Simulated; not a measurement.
# Pd2Ga4Tb2, PBE: a self-consistent calculation at fixed positions

Program: an electronic-structure code (development build), plane waves with its own PAW datasets. The cell is a known structure type with other elements put in, then strained and with its atoms displaced. It was generated, and needn't be a real material.

## Input

Lengths are in Å, energies in eV and positions fractional. Keys for the starting density, mixing and convergence are left out.

```yaml
crystal:
  lattice:
    - [4.302778, 0.007275, -0.000799]
    - [2.143052, -4.964497, -0.016371]
    - [0.001206, -0.021043, -6.538476]
  atoms:
    - { symbol: Pd, position: [0.795845, 0.40797, 0.754382] }
    - { symbol: Pd, position: [0.196708, 0.601052, 0.246554] }
    - { symbol: Ga, position: [0.369815, 0.250256, 0.942939] }
    - { symbol: Ga, position: [0.628741, 0.736837, 0.4404] }
    - { symbol: Ga, position: [0.639227, 0.736643, 0.065579] }
    - { symbol: Ga, position: [0.371206, 0.263102, 0.561705] }
    - { symbol: Tb, position: [0.085063, 0.818712, 0.758993] }
    - { symbol: Tb, position: [0.920457, 0.177181, 0.252041] }
kpoints:
  mp_grid: { grid: [5, 4, 3], shift: [0.0, 0.5, 0.0] }
magnetization:
  spin_polarized: false
scf:
  occupations: { method: fermi_dirac }
  lower_state_search: "off"
hamiltonian:
  pseudopotentials: { kind: paw }
  xc: pbe
basis:
  ecutwfc: 420
```

## Result

- Free energy: -48960.7929 eV per cell, -6120.0991 eV per atom (its zero depends on the PAW datasets)
- Energy extrapolated to zero smearing: -48959.9725 eV per cell
- Valence electrons: 126
- k-points at the start of the run: 30
- Spin: not polarised

Electrons near each atom are the smooth valence density's integral over a sphere (radii in Å: Pd 1.40, Ga 1.40, Tb 1.40). The spheres may overlap, only waves up to 11 Å⁻¹ are summed, and the values aren't ionic charges.

| Atom | Electrons |
|---|---|
| Pd 1 | 17.58 |
| Pd 2 | 17.59 |
| Ga 3 | 12.28 |
| Ga 4 | 12.28 |
| Ga 5 | 12.35 |
| Ga 6 | 12.25 |
| Tb 7 | 16.98 |
| Tb 8 | 16.98 |

Long-wave Fourier components of the smooth valence density, as its integral over the cell times exp(-iG·r), in electrons:

| h k l | d, Å | Re | Im |
|---|---|---|---|
| 0 0 1 | 6.538 | 1.50 | -0.47 |
| 0 1 0 | 4.968 | -14.5 | 0.84 |
| 0 1 1 | 3.968 | 6.60 | 0.11 |
| 1 0 0 | 3.953 | 4.65 | 0.17 |
| 1 1 0 | 3.944 | 2.18 | -0.34 |
| 0 1 -1 | 3.943 | -5.67 | 1.01 |
| 1 0 -1 | 3.386 | 2.23 | 0.52 |
| 1 1 1 | 3.381 | -0.91 | 0.57 |
| 1 0 1 | 3.380 | 0.15 | -0.93 |
| 1 1 -1 | 3.373 | 0.25 | 0.31 |
| 0 0 2 | 3.269 | -22.2 | 0.95 |
| 0 1 2 | 2.739 | 6.72 | -0.03 |
| 0 1 -2 | 2.723 | 6.98 | -2.11 |
| 1 -1 0 | 2.629 | 8.15 | -1.72 |

This state isn't known to be the ground state.
